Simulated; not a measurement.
# Bi2F5, a composed functional: a self-consistent calculation at fixed positions

Program: an electronic-structure code (development build), plane waves with its own PAW datasets. The cell is a crystal's, with a point defect. It was generated, and needn't be a real material.

## Input

Lengths are in Å, energies in eV and positions fractional. Keys for the starting density, mixing and convergence are left out.

```yaml
crystal:
  lattice:
    - [-3.224046, 6.069081, 3.040715]
    - [2.841106, -0.092521, 2.842817]
    - [2.791608, 2.839833, -0.043024]
  atoms:
    - { symbol: Bi, position: [0.987392, 0.988133, 0.008799] }
    - { symbol: Bi, position: [0.498825, 0.507503, 0.999581] }
    - { symbol: F, position: [0.251792, 0.744418, 0.509526] }
    - { symbol: F, position: [0.758371, 0.213697, 0.515742] }
    - { symbol: F, position: [0.108981, 0.409387, 0.247305] }
    - { symbol: F, position: [0.37294, 0.110651, 0.731022] }
    - { symbol: F, position: [0.871854, 0.621008, 0.767639] }
kpoints:
  mp_grid: { grid: [3, 5, 5], shift: [0.0, 0.0, 0.5] }
magnetization:
  spin_polarized: false
scf:
  occupations: { method: fermi_dirac }
  lower_state_search: "off"
hamiltonian:
  pseudopotentials: { kind: paw }
  xc: { exchange: { pbe: 0.62, rpbe: 0.38 }, correlation: pbesol }
basis:
  ecutwfc: 420
```

## Result

- Free energy: -28890.1360 eV per cell, -4127.1623 eV per atom (its zero depends on the PAW datasets)
- Energy extrapolated to zero smearing: -28890.0866 eV per cell
- Valence electrons: 65
- k-points at the start of the run: 38
- Spin: not polarised

Electrons near each atom are the smooth valence density's integral over a sphere (radii in Å: Bi 1.40, F 0.96). The spheres may overlap, only waves up to 11 Å⁻¹ are summed, and the values aren't ionic charges.

| Atom | Electrons |
|---|---|
| Bi 1 | 12.32 |
| Bi 2 | 12.35 |
| F 3 | 6.65 |
| F 4 | 6.65 |
| F 5 | 6.68 |
| F 6 | 6.67 |
| F 7 | 6.70 |

Long-wave Fourier components of the smooth valence density, as its integral over the cell times exp(-iG·r), in electrons:

| h k l | d, Å | Re | Im |
|---|---|---|---|
| 1 0 0 | 7.099 | 5.38 | -3.35 |
| 2 0 0 | 3.550 | 6.92 | 8.30 |
| 0 1 0 | 3.479 | -3.60 | -1.62 |
| 1 0 1 | 3.474 | -3.19 | -3.46 |
| 0 1 1 | 3.395 | -5.33 | 6.44 |
| 1 -1 0 | 3.393 | 3.64 | -3.63 |
| 0 0 1 | 3.320 | 5.54 | 6.14 |
| 1 1 1 | 3.253 | 6.63 | -5.31 |
| 2 0 1 | 2.953 | 10.0 | -2.22 |
| 1 1 0 | 2.911 | 9.70 | 1.73 |
| 1 -1 -1 | 2.902 | 9.98 | -1.18 |
| 2 -1 0 | 2.765 | 0.72 | 5.68 |
| 1 0 -1 | 2.689 | 4.12 | 5.75 |
| 2 1 1 | 2.655 | 3.01 | 3.94 |

This state isn't known to be the ground state.
